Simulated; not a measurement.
# H4Ti2Fe2Ni5Hf5, PBE: a self-consistent calculation at fixed positions

Program: an electronic-structure code (development build), plane waves with its own PAW datasets. The cell is a stack of two films. It was generated, and needn't be a real material.

## Input

Lengths are in Å, energies in eV and positions fractional. Keys for the starting density, mixing and convergence are left out.

```yaml
crystal:
  lattice:
    - [4.043869, 0.003786, 0.001072]
    - [-0.002883, -3.07251, -0.007339]
    - [0.005215, 0.046897, 19.611759]
  atoms:
    - { symbol: H, position: [0.22399, 0.687641, 0.03102] }
    - { symbol: Ti, position: [0.460798, 0.201354, 0.097085] }
    - { symbol: Ti, position: [0.852352, 0.182686, 0.246961] }
    - { symbol: H, position: [0.718443, 0.692165, 0.032621] }
    - { symbol: H, position: [0.165231, 0.191933, 0.170119] }
    - { symbol: H, position: [0.654433, 0.685019, 0.169819] }
    - { symbol: Fe, position: [0.330138, 0.680382, 0.236126] }
    - { symbol: Fe, position: [0.984242, 0.691152, 0.10571] }
    - { symbol: Ni, position: [0.396778, 0.390936, 0.330991] }
    - { symbol: Ni, position: [0.387365, 0.402944, 0.467458] }
    - { symbol: Ni, position: [0.38841, 0.402068, 0.6068] }
    - { symbol: Ni, position: [0.384032, 0.394523, 0.74333] }
    - { symbol: Ni, position: [0.393922, 0.394773, 0.884028] }
    - { symbol: Hf, position: [0.88652, 0.887178, 0.399403] }
    - { symbol: Hf, position: [0.887783, 0.899648, 0.539282] }
    - { symbol: Hf, position: [0.892074, 0.909898, 0.675683] }
    - { symbol: Hf, position: [0.893364, 0.906561, 0.814606] }
    - { symbol: Hf, position: [0.893597, 0.900387, 0.954153] }
kpoints:
  mp_grid: { grid: [5, 6, 1], shift: [0.0, 0.0, 0.0] }
magnetization:
  spin_polarized: false
scf:
  occupations: { method: fermi_dirac }
  lower_state_search: "off"
hamiltonian:
  pseudopotentials: { kind: paw }
  xc: pbe
basis:
  ecutwfc: 420
```

## Result

- Free energy: -121830.0776 eV per cell, -6768.3376 eV per atom (its zero depends on the PAW datasets)
- Energy extrapolated to zero smearing: -121829.7836 eV per cell
- Valence electrons: 280
- k-points at the start of the run: 16
- Spin: not polarised

Electrons near each atom are the smooth valence density's integral over a sphere (radii in Å: H 0.66, Ti 1.40, Fe 1.40, Ni 1.38, Hf 1.40). The spheres may overlap, only waves up to 11 Å⁻¹ are summed, and the values aren't ionic charges.

| Atom | Electrons |
|---|---|
| H 1 | 0.66 |
| Ti 2 | 11.00 |
| Ti 3 | 11.03 |
| H 4 | 0.72 |
| H 5 | 0.66 |
| H 6 | 0.66 |
| Fe 7 | 16.10 |
| Fe 8 | 16.00 |
| Ni 9 | 17.87 |
| Ni 10 | 17.58 |
| Ni 11 | 17.59 |
| Ni 12 | 17.58 |
| Ni 13 | 17.54 |
| Hf 14 | 23.93 |
| Hf 15 | 24.08 |
| Hf 16 | 24.10 |
| Hf 17 | 24.05 |
| Hf 18 | 24.02 |

Long-wave Fourier components of the smooth valence density, as its integral over the cell times exp(-iG·r), in electrons:

| h k l | d, Å | Re | Im |
|---|---|---|---|
| 0 0 1 | 19.612 | -23.4 | 20.3 |
| 0 0 2 | 9.806 | -4.49 | 13.1 |
| 0 0 3 | 6.537 | -4.34 | 2.93 |
| 0 0 4 | 4.903 | -11.5 | 3.03 |
| 1 0 0 | 4.044 | 23.4 | 10.7 |
| 1 0 1 | 3.961 | -6.52 | 13.7 |
| 1 0 -1 | 3.960 | 22.0 | -10.8 |
| 0 0 5 | 3.922 | -12.0 | 1.31 |
| 1 0 2 | 3.739 | 11.4 | 12.3 |
| 1 0 -2 | 3.738 | 18.9 | 19.6 |
| 1 0 3 | 3.440 | 5.31 | -2.92 |
| 1 0 -3 | 3.438 | -4.61 | 12.0 |
| 0 0 6 | 3.269 | -24.4 | 7.78 |
| 1 0 4 | 3.120 | -6.29 | 7.88 |

This state isn't known to be the ground state.
